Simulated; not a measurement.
# MgH4, B3LYP: a self-consistent calculation at fixed positions

Program: an electronic-structure code (development build), plane waves with its own PAW datasets. The system is an isolated atom, molecule or cluster in a periodic box.

## Input

Lengths are in Å, energies in eV and positions fractional. Keys for the starting density, mixing and convergence are left out.

```yaml
crystal:
  lattice:
    - [12.27385, 0.0, 0.0]
    - [0.0, 12.27385, 0.0]
    - [0.0, 0.0, 12.27385]
  atoms:
    - { symbol: Mg, position: [0.5, 0.5, 0.5], spin: 1.0 }
    - { symbol: H, position: [0.641441213, 0.5, 0.5] }
    - { symbol: H, position: [0.5, 0.641441213, 0.5] }
    - { symbol: H, position: [0.358558787, 0.5, 0.5] }
    - { symbol: H, position: [0.5, 0.358558787, 0.5] }
kpoints:
  mp_grid: { grid: [1, 1, 1], shift: [0, 0, 0] }
magnetization:
  spin_polarized: true
scf:
  occupations: { method: fermi_dirac }
hamiltonian:
  pseudopotentials: { kind: paw }
  xc: b3lyp
basis:
  ecutwfc: 420
total_charge: 1
```

## Result

- Free energy: -1978.0320 eV per cell, -395.6064 eV per atom (its zero depends on the PAW datasets)
- Energy extrapolated to zero smearing: -1978.0320 eV per cell
- Valence electrons: 13
- k-points at the start of the run: 1
- Spin: collinear
- Total spin moment of the cell: about 3.0 μB

Electrons near each atom are the smooth valence density's integral over a sphere (radii in Å: Mg 1.40, H 0.66). The spheres may overlap, only waves up to 11 Å⁻¹ are summed, and the values aren't ionic charges. The spin moments are the program's own, from other spheres that don't overlap.

| Atom | Electrons | Spin moment, μB |
|---|---|---|
| Mg 1 | 9.13 | 0.03 |
| H 2 | 0.52 | 0.48 |
| H 3 | 0.52 | 0.48 |
| H 4 | 0.52 | 0.48 |
| H 5 | 0.52 | 0.48 |

Long-wave Fourier components of the smooth valence density, as its integral over the cell times exp(-iG·r), in electrons:

| h k l | d, Å | Re | Im |
|---|---|---|---|
| 0 0 1 | 12.274 | -12.7 | 0.00 |
| 0 1 0 | 12.274 | -12.0 | 0.00 |
| 1 0 0 | 12.274 | -12.0 | 0.00 |
| 0 1 1 | 8.679 | 11.8 | 0.00 |
| 0 1 -1 | 8.679 | 11.8 | 0.00 |
| 1 0 1 | 8.679 | 11.8 | 0.00 |
| 1 0 -1 | 8.679 | 11.8 | 0.00 |
| 1 1 0 | 8.679 | 11.1 | 0.00 |
| 1 -1 0 | 8.679 | 11.1 | 0.00 |
| 1 1 1 | 7.086 | -10.9 | 0.00 |
| 1 1 -1 | 7.086 | -10.9 | 0.00 |
| 1 -1 1 | 7.086 | -10.9 | 0.00 |
| 1 -1 -1 | 7.086 | -10.9 | 0.00 |
| 0 0 2 | 6.137 | 12.0 | 0.00 |

This state isn't known to be the ground state.
